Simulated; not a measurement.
# Se2TePtS, a composed functional: a self-consistent calculation at fixed positions

Program: an electronic-structure code (development build), plane waves with its own PAW datasets. The cell is a crystal's, with a point defect. It was generated, and needn't be a real material.

## Input

Lengths are in Å, energies in eV and positions fractional. Keys for the starting density, mixing and convergence are left out.

```yaml
crystal:
  lattice:
    - [4.201275, 0.035024, -0.056183]
    - [-2.070306, 3.584672, 0.064195]
    - [-2.19498, 1.260721, 7.826071]
  atoms:
    - { symbol: Se, position: [0.27379, 0.812589, 0.659527] }
    - { symbol: Se, position: [0.734727, 0.291965, 0.259535] }
    - { symbol: Te, position: [0.569999, 0.508115, 0.474294] }
    - { symbol: Pt, position: [0.05495, 0.09556, 0.00314] }
    - { symbol: S, position: [0.60778, 0.421137, 0.83702] }
kpoints:
  mp_grid: { grid: [5, 5, 3], shift: [0.0, 0.0, 0.0] }
magnetization:
  spin_polarized: false
scf:
  occupations: { method: fermi_dirac }
  lower_state_search: "off"
hamiltonian:
  pseudopotentials: { kind: paw }
  xc: { exchange: { pbe: 0.26, rpw86: 0.74 }, correlation: pbe }
basis:
  ecutwfc: 420
```

## Result

- Free energy: -31496.6923 eV per cell, -6299.3385 eV per atom (its zero depends on the PAW datasets)
- Energy extrapolated to zero smearing: -31496.6271 eV per cell
- Valence electrons: 72
- k-points at the start of the run: 38
- Spin: not polarised

Electrons near each atom are the smooth valence density's integral over a sphere (radii in Å: Se 1.40, Te 1.40, Pt 1.40, S 1.32). The spheres may overlap, only waves up to 11 Å⁻¹ are summed, and the values aren't ionic charges.

| Atom | Electrons |
|---|---|
| Se 1 | 14.94 |
| Se 2 | 14.87 |
| Te 3 | 14.02 |
| Pt 4 | 16.59 |
| S 5 | 5.15 |

Long-wave Fourier components of the smooth valence density, as its integral over the cell times exp(-iG·r), in electrons:

| h k l | d, Å | Re | Im |
|---|---|---|---|
| 0 0 1 | 7.783 | -3.84 | -0.49 |
| 0 0 2 | 3.891 | 4.53 | -3.52 |
| 1 0 0 | 3.604 | -3.38 | 2.41 |
| 1 -1 -1 | 3.577 | 9.69 | 6.62 |
| 0 1 0 | 3.548 | -1.76 | -8.48 |
| 1 0 -1 | 3.502 | 0.14 | -0.77 |
| 0 1 1 | 3.461 | -2.70 | -7.34 |
| 1 -1 0 | 3.409 | 0.09 | -10.7 |
| 1 -1 -2 | 3.111 | 32.1 | -6.23 |
| 1 0 1 | 3.080 | 38.1 | -2.60 |
| 0 1 -1 | 3.037 | 33.0 | -17.9 |
| 1 0 -2 | 2.897 | 18.1 | -3.41 |
| 0 1 2 | 2.880 | 12.7 | -7.86 |
| 1 -1 1 | 2.807 | 8.09 | 6.86 |

This state isn't known to be the ground state.
